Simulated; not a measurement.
# CdFZn2Pb2Ba2, r2SCAN: a self-consistent calculation at fixed positions

Program: an electronic-structure code (development build), plane waves with its own PAW datasets. The cell is a stack of two films. It was generated, and needn't be a real material.

## Input

Lengths are in Å, energies in eV and positions fractional. Keys for the starting density, mixing and convergence are left out.

```yaml
crystal:
  lattice:
    - [4.0798, 0.03004, -0.083726]
    - [-2.065915, -3.638992, -0.000988]
    - [-0.320234, 0.18925, 15.588742]
  atoms:
    - { symbol: Cd, position: [0.910376, 0.969456, 0.083836] }
    - { symbol: F, position: [0.637429, 0.334264, 0.022536] }
    - { symbol: Zn, position: [0.904642, 0.438523, 0.249602] }
    - { symbol: Zn, position: [0.603728, 0.706816, 0.665348] }
    - { symbol: Pb, position: [0.90054, 0.347924, 0.669825] }
    - { symbol: Pb, position: [0.631787, 0.809702, 0.277917] }
    - { symbol: Ba, position: [0.223126, 0.108122, 0.467954] }
    - { symbol: Ba, position: [0.261536, 0.125962, 0.895914] }
kpoints:
  mp_grid: { grid: [5, 5, 2], shift: [0.0, 0.5, 0.0] }
magnetization:
  spin_polarized: false
scf:
  occupations: { method: fermi_dirac, width: 0.0378 }
  lower_state_search: "off"
hamiltonian:
  pseudopotentials: { kind: paw }
  xc: r2scan
basis:
  ecutwfc: 500
```

## Result

- Free energy: -51498.9410 eV per cell, -6437.3676 eV per atom (its zero depends on the PAW datasets)
- Energy extrapolated to zero smearing: -51498.9276 eV per cell
- Valence electrons: 99
- k-points at the start of the run: 26
- Spin: not polarised

Electrons near each atom are the smooth valence density's integral over a sphere (radii in Å: Cd 1.40, F 0.96, Zn 1.40, Pb 1.40, Ba 1.40). The spheres may overlap, only waves up to 11 Å⁻¹ are summed, and the values aren't ionic charges.

| Atom | Electrons |
|---|---|
| Cd 1 | 18.60 |
| F 2 | 6.71 |
| Zn 3 | 11.62 |
| Zn 4 | 11.73 |
| Pb 5 | 12.39 |
| Pb 6 | 12.38 |
| Ba 7 | 7.37 |
| Ba 8 | 7.39 |

Long-wave Fourier components of the smooth valence density, as its integral over the cell times exp(-iG·r), in electrons:

| h k l | d, Å | Re | Im |
|---|---|---|---|
| 0 0 1 | 15.575 | 7.17 | -10.1 |
| 0 0 2 | 7.788 | -9.97 | -23.3 |
| 0 0 3 | 5.192 | 25.1 | 2.09 |
| 0 0 4 | 3.894 | 4.06 | -0.06 |
| 0 1 0 | 3.623 | 5.58 | -1.94 |
| 1 -1 0 | 3.576 | 12.2 | 7.88 |
| 0 1 -1 | 3.548 | 6.53 | 2.09 |
| 1 0 0 | 3.530 | 10.5 | 26.0 |
| 0 1 1 | 3.510 | 17.1 | -11.8 |
| 1 -1 -1 | 3.504 | 6.78 | -4.87 |
| 1 0 -1 | 3.479 | -1.22 | 13.5 |
| 1 -1 1 | 3.467 | 10.5 | -7.50 |
| 1 0 1 | 3.408 | 15.7 | -2.32 |
| 0 1 -2 | 3.316 | 13.1 | -10.7 |

This state isn't known to be the ground state.
